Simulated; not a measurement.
# PtMnSb, a composed functional: a self-consistent calculation at fixed positions

Program: an electronic-structure code (development build), plane waves with its own PAW datasets. The cell is strained, with displaced atoms. It was generated, and needn't be a real material.

## Input

Lengths are in Å, energies in eV and positions fractional. Keys for the starting density, mixing and convergence are left out.

```yaml
crystal:
  lattice:
    - [0.072939, 3.171539, 3.067061]
    - [3.192239, 0.041879, 3.098121]
    - [3.288092, 3.298452, -0.053974]
  atoms:
    - { symbol: Pt, position: [0.252703, 0.28227, 0.262788] }
    - { symbol: Mn, position: [0.024842, 0.067458, 0.021495] }
    - { symbol: Sb, position: [0.459288, 0.550707, 0.479565] }
kpoints:
  mp_grid: { grid: [4, 3, 3], shift: [0, 0, 0] }
magnetization:
  spin_polarized: false
scf:
  occupations: { method: fermi_dirac }
hamiltonian:
  pseudopotentials: { kind: paw }
  xc: { exchange: pbesol, correlation: pbesol, exx: { coeff: 0.14 } }
basis:
  ecutwfc: 420
```

## Result

The hybrid ran on the mesh above. Its free energy and density were then corrected to a 5×5×5 mesh, by adding the change that a PBEsol run showed between the two meshes.

- Free energy: -22697.4284 eV per cell, -7565.8095 eV per atom (its zero depends on the PAW datasets)
- Valence electrons: 48
- k-points at the start of the run: 19
- Spin: not polarised

Electrons near each atom are the smooth valence density's integral over a sphere (radii in Å: Pt 1.40, Mn 1.40, Sb 1.40). The spheres may overlap, only waves up to 11 Å⁻¹ are summed, and the values aren't ionic charges.

| Atom | Electrons |
|---|---|
| Pt 1 | 17.10 |
| Mn 2 | 14.19 |
| Sb 3 | 13.12 |

Long-wave Fourier components of the smooth valence density, as its integral over the cell times exp(-iG·r), in electrons:

| h k l | d, Å | Re | Im |
|---|---|---|---|
| 0 0 1 | 3.770 | 0.20 | -15.8 |
| 1 1 1 | 3.685 | 2.30 | 3.93 |
| 0 1 0 | 3.626 | -1.71 | -13.9 |
| 1 0 0 | 3.578 | 1.32 | -16.8 |
| 1 0 1 | 3.210 | 7.49 | 1.49 |
| 0 1 1 | 3.200 | 7.21 | -4.28 |
| 1 1 0 | 3.109 | 6.98 | -3.94 |
| 1 1 2 | 2.328 | 19.9 | -8.16 |
| 0 1 -1 | 2.263 | 21.8 | -6.23 |
| 1 0 -1 | 2.237 | 22.5 | 1.14 |
| 1 2 1 | 2.223 | 16.4 | -12.8 |
| 1 -1 0 | 2.209 | 20.8 | 7.10 |
| 2 1 1 | 2.204 | 18.5 | -6.55 |
| 1 0 2 | 1.974 | 2.82 | 0.11 |

This state isn't known to be the ground state.
